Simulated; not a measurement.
# Fe2O2, PBE: a self-consistent calculation at fixed positions

Program: an electronic-structure code (development build), plane waves with its own PAW datasets. The cell is a known structure type with other elements put in, at an estimated volume. It was generated, and needn't be a real material.

## Input

Lengths are in Å, energies in eV and positions fractional. Keys for the starting density, mixing and convergence are left out.

```yaml
crystal:
  lattice:
    - [4.38145602, 2.19072801, 2.19072801]
    - [2.19072801, 4.38145602, 2.19072801]
    - [2.19072801, 2.19072801, 4.38145602]
  atoms:
    - { symbol: Fe, position: [0.0, 0.0, 0.0], spin: 4.0 }
    - { symbol: Fe, position: [0.5, 0.5, 0.5], spin: 4.0 }
    - { symbol: O, position: [0.25, 0.25, 0.25] }
    - { symbol: O, position: [0.75, 0.75, 0.75] }
kpoints:
  mp_grid: { grid: [7, 7, 7], shift: [0.5, 0.5, 0.5] }
magnetization:
  spin_polarized: true
scf:
  occupations: { method: fermi_dirac, width: 0.0254 }
hamiltonian:
  pseudopotentials: { kind: paw }
  xc: pbe
basis:
  ecutwfc: 420
```

## Result

- Free energy: -10094.1844 eV per cell, -2523.5461 eV per atom (its zero depends on the PAW datasets)
- Energy extrapolated to zero smearing: -10094.1818 eV per cell
- Valence electrons: 44
- k-points at the start of the run: 44
- Spin: collinear
- Total spin moment of the cell: about 8.0 μB

Electrons near each atom are the smooth valence density's integral over a sphere (radii in Å: Fe 1.40, O 0.95). The spheres may overlap, only waves up to 11 Å⁻¹ are summed, and the values aren't ionic charges. The spin moments are the program's own, from other spheres that don't overlap.

| Atom | Electrons | Spin moment, μB |
|---|---|---|
| Fe 1 | 15.30 | 3.48 |
| Fe 2 | 15.30 | 3.48 |
| O 3 | 5.68 | 0.31 |
| O 4 | 5.68 | 0.31 |

Long-wave Fourier components of the smooth valence density, as its integral over the cell times exp(-iG·r), in electrons:

| h k l | d, Å | Re | Im |
|---|---|---|---|
| 0 1 1 | 2.530 | 12.6 | 0.00 |
| 1 0 1 | 2.530 | 12.6 | 0.00 |
| 1 1 0 | 2.530 | 12.6 | 0.00 |
| 2 2 2 | 2.530 | 12.6 | 0.00 |
| 1 1 2 | 2.191 | 25.0 | 0.00 |
| 1 2 1 | 2.191 | 25.0 | 0.00 |
| 2 1 1 | 2.191 | 25.0 | 0.00 |
| 0 1 -1 | 1.549 | 16.4 | 0.00 |
| 1 0 -1 | 1.549 | 16.4 | 0.00 |
| 1 -1 0 | 1.549 | 16.4 | 0.00 |
| 2 3 3 | 1.549 | 16.4 | 0.00 |
| 3 2 3 | 1.549 | 16.4 | 0.00 |
| 3 3 2 | 1.549 | 16.4 | 0.00 |
| 0 0 2 | 1.321 | 7.20 | 0.00 |

This state isn't known to be the ground state.
